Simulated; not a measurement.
# TiLi2O2, r2SCANh: a self-consistent calculation at fixed positions

Program: an electronic-structure code (development build), plane waves with its own PAW datasets. The cell is a known structure type with other elements put in, at an estimated volume. It was generated, and needn't be a real material.

## Input

Lengths are in Å, energies in eV and positions fractional. Keys for the starting density, mixing and convergence are left out.

```yaml
crystal:
  lattice:
    - [0.0, 2.87954972, 0.0]
    - [3.87842928, 0.0, 0.0]
    - [1.93921464, 1.43977486, -4.67628941]
  atoms:
    - { symbol: Ti, position: [0.0, 0.5, 0.0], spin: 1.0 }
    - { symbol: Li, position: [0.293, 0.793, 0.414] }
    - { symbol: Li, position: [0.707, 0.207, 0.586] }
    - { symbol: O, position: [0.356, 0.356, 0.288] }
    - { symbol: O, position: [0.644, 0.644, 0.712] }
kpoints:
  mp_grid: { grid: [4, 3, 2], shift: [0, 0, 0] }
magnetization:
  spin_polarized: true
scf:
  occupations: { method: fermi_dirac }
hamiltonian:
  pseudopotentials: { kind: paw }
  xc: r2scanh
basis:
  ecutwfc: 500
```

## Result

The hybrid ran on the mesh above. Its free energy and density were then corrected to a 6×5×4 mesh, by adding the change that an r2SCAN run showed between the two meshes.

- Free energy: -4056.9787 eV per cell, -811.3957 eV per atom (its zero depends on the PAW datasets)
- Valence electrons: 30
- k-points at the start of the run: 14
- Spin: collinear, with every site's spin moment under 0.01 μB

Electrons near each atom are the smooth valence density's integral over a sphere (radii in Å: Ti 1.40, Li 1.40, O 0.95). The spheres may overlap, only waves up to 11 Å⁻¹ are summed, and the values aren't ionic charges.

| Atom | Electrons |
|---|---|
| Ti 1 | 11.55 |
| Li 2 | 3.54 |
| Li 3 | 3.54 |
| O 4 | 5.82 |
| O 5 | 5.82 |

Long-wave Fourier components of the smooth valence density, as its integral over the cell times exp(-iG·r), in electrons:

| h k l | d, Å | Re | Im |
|---|---|---|---|
| 0 0 1 | 4.676 | 2.91 | 0.00 |
| 0 1 0 | 3.583 | -13.1 | 0.00 |
| 0 1 1 | 3.583 | -13.1 | 0.00 |
| 1 0 0 | 2.752 | 0.61 | 0.00 |
| 1 0 1 | 2.752 | 0.61 | 0.00 |
| 0 1 2 | 2.430 | -1.32 | 0.00 |
| 0 1 -1 | 2.430 | -1.32 | 0.00 |
| 0 0 2 | 2.338 | 0.87 | 0.00 |
| 1 1 1 | 2.312 | -1.63 | 0.00 |
| 1 -1 0 | 2.312 | -1.63 | 0.00 |
| 1 0 2 | 2.115 | 13.6 | 0.00 |
| 1 0 -1 | 2.115 | 13.6 | 0.00 |
| 1 1 0 | 2.072 | -3.90 | 0.00 |
| 1 1 2 | 2.072 | -3.90 | 0.00 |

This state isn't known to be the ground state. A hybrid can settle in a wrong state on a partly filled d or f shell, so these values are doubtful.
